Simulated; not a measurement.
# P2Sr2Ag2, a composed functional: a self-consistent calculation at fixed positions

Program: an electronic-structure code (development build), plane waves with its own PAW datasets. The cell is strained, with displaced atoms. It was generated, and needn't be a real material.

## Input

Lengths are in Å, energies in eV and positions fractional. Keys for the starting density, mixing and convergence are left out.

```yaml
crystal:
  lattice:
    - [4.25194, -0.045735, -0.082313]
    - [-2.165577, 3.644293, 0.066862]
    - [-0.153648, 0.055406, 7.960883]
  atoms:
    - { symbol: P, position: [0.33887, 0.669079, 0.265804] }
    - { symbol: P, position: [0.651442, 0.301304, 0.741854] }
    - { symbol: Sr, position: [0.001767, 0.984965, 0.00115] }
    - { symbol: Sr, position: [0.038359, 0.032203, 0.514405] }
    - { symbol: Ag, position: [0.312779, 0.648216, 0.755372] }
    - { symbol: Ag, position: [0.665802, 0.329001, 0.254268] }
kpoints:
  mp_grid: { grid: [5, 5, 3], shift: [0.0, 0.5, 0.0] }
magnetization:
  spin_polarized: false
scf:
  occupations: { method: cold, width: 0.0377 }
  lower_state_search: "off"
hamiltonian:
  pseudopotentials: { kind: paw }
  xc: { exchange: r2scan, correlation: pbesol }
basis:
  ecutwfc: 500
```

## Result

- Free energy: -23876.7136 eV per cell, -3979.4523 eV per atom (its zero depends on the PAW datasets)
- Energy extrapolated to zero smearing: -23876.7136 eV per cell
- Valence electrons: 68
- k-points at the start of the run: 38
- Spin: not polarised

Electrons near each atom are the smooth valence density's integral over a sphere (radii in Å: P 1.39, Sr 1.40, Ag 1.40). The spheres may overlap, only waves up to 11 Å⁻¹ are summed, and the values aren't ionic charges.

| Atom | Electrons |
|---|---|
| P 1 | 4.81 |
| P 2 | 4.88 |
| Sr 3 | 8.10 |
| Sr 4 | 8.16 |
| Ag 5 | 18.43 |
| Ag 6 | 18.40 |

Long-wave Fourier components of the smooth valence density, as the integral over the cell of the density times exp(-iG·r), in electrons:

| h k l | d, Å | Re | Im |
|---|---|---|---|
| 0 0 1 | 7.956 | -0.53 | 0.71 |
| 0 0 2 | 3.978 | -23.4 | 0.88 |
| 1 -1 0 | 3.699 | -6.24 | -0.60 |
| 1 0 0 | 3.631 | -4.44 | -2.37 |
| 0 1 0 | 3.620 | -6.20 | -1.93 |
| 1 -1 -1 | 3.407 | 19.6 | -0.04 |
| 1 0 -1 | 3.336 | -20.1 | -1.39 |
| 0 1 1 | 3.312 | -18.3 | 1.31 |
| 1 -1 1 | 3.304 | -19.2 | 0.54 |
| 0 1 -1 | 3.279 | 18.5 | 2.93 |
| 1 0 1 | 3.271 | 20.7 | 2.43 |
| 1 -1 -2 | 2.765 | 22.6 | 0.89 |
| 1 0 -2 | 2.717 | 19.6 | 1.16 |
| 0 1 2 | 2.696 | 20.9 | -1.00 |

This state isn't known to be the ground state.
